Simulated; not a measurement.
# GdSi2PdAu, PBE: a self-consistent calculation at fixed positions

Program: an electronic-structure code (development build), plane waves with its own PAW datasets. The cell is a crystal's, with a point defect. It was generated, and needn't be a real material.

## Input

Lengths are in Å, energies in eV and positions fractional. Keys for the starting density, mixing and convergence are left out.

```yaml
crystal:
  lattice:
    - [-0.004653, 4.031342, -0.042044]
    - [4.391148, -0.004653, -0.049427]
    - [2.252452, 2.063706, -4.937971]
  atoms:
    - { symbol: Gd, position: [0.994805, 0.012434, 0.988569] }
    - { symbol: Si, position: [0.41005, 0.380765, 0.200553] }
    - { symbol: Si, position: [0.592866, 0.606149, 0.778402] }
    - { symbol: Pd, position: [0.735446, 0.231726, 0.475099] }
    - { symbol: Au, position: [0.189368, 0.760105, 0.547732] }
kpoints:
  mp_grid: { grid: [5, 5, 4], shift: [0.0, 0.5, 0.0] }
magnetization:
  spin_polarized: false
scf:
  occupations: { method: fermi_dirac }
  lower_state_search: "off"
hamiltonian:
  pseudopotentials: { kind: paw }
  xc: pbe
basis:
  ecutwfc: 420
```

## Result

- Free energy: -30721.6641 eV per cell, -6144.3328 eV per atom (its zero depends on the PAW datasets)
- Energy extrapolated to zero smearing: -30721.2335 eV per cell
- Valence electrons: 63
- k-points at the start of the run: 51
- Spin: not polarised

Electrons near each atom are the smooth valence density's integral over a sphere (radii in Å: Gd 1.40, Si 1.40, Pd 1.40, Au 1.40). The spheres may overlap, only waves up to 11 Å⁻¹ are summed, and the values aren't ionic charges.

| Atom | Electrons |
|---|---|
| Gd 1 | 15.87 |
| Si 2 | 3.85 |
| Si 3 | 4.15 |
| Pd 4 | 17.53 |
| Au 5 | 18.21 |

Long-wave Fourier components of the smooth valence density, as its integral over the cell times exp(-iG·r), in electrons:

| h k l | d, Å | Re | Im |
|---|---|---|---|
| 0 0 1 | 4.891 | -14.4 | 3.37 |
| 0 1 1 | 4.041 | 0.80 | -0.35 |
| 0 1 0 | 3.971 | 12.3 | -0.77 |
| 1 0 1 | 3.754 | 11.9 | 1.77 |
| 1 0 0 | 3.700 | 13.2 | 1.12 |
| 1 -1 0 | 2.973 | -9.57 | -3.70 |
| 1 1 1 | 2.965 | -9.87 | -3.87 |
| 0 1 2 | 2.647 | 20.5 | -0.68 |
| 0 1 -1 | 2.589 | 12.4 | -0.98 |
| 1 1 2 | 2.571 | 27.7 | 3.22 |
| 1 0 2 | 2.561 | 3.22 | 1.18 |
| 1 -1 -1 | 2.541 | 26.5 | 5.18 |
| 1 -1 1 | 2.540 | 28.7 | 4.40 |
| 1 0 -1 | 2.510 | 2.27 | -2.70 |

This state isn't known to be the ground state.
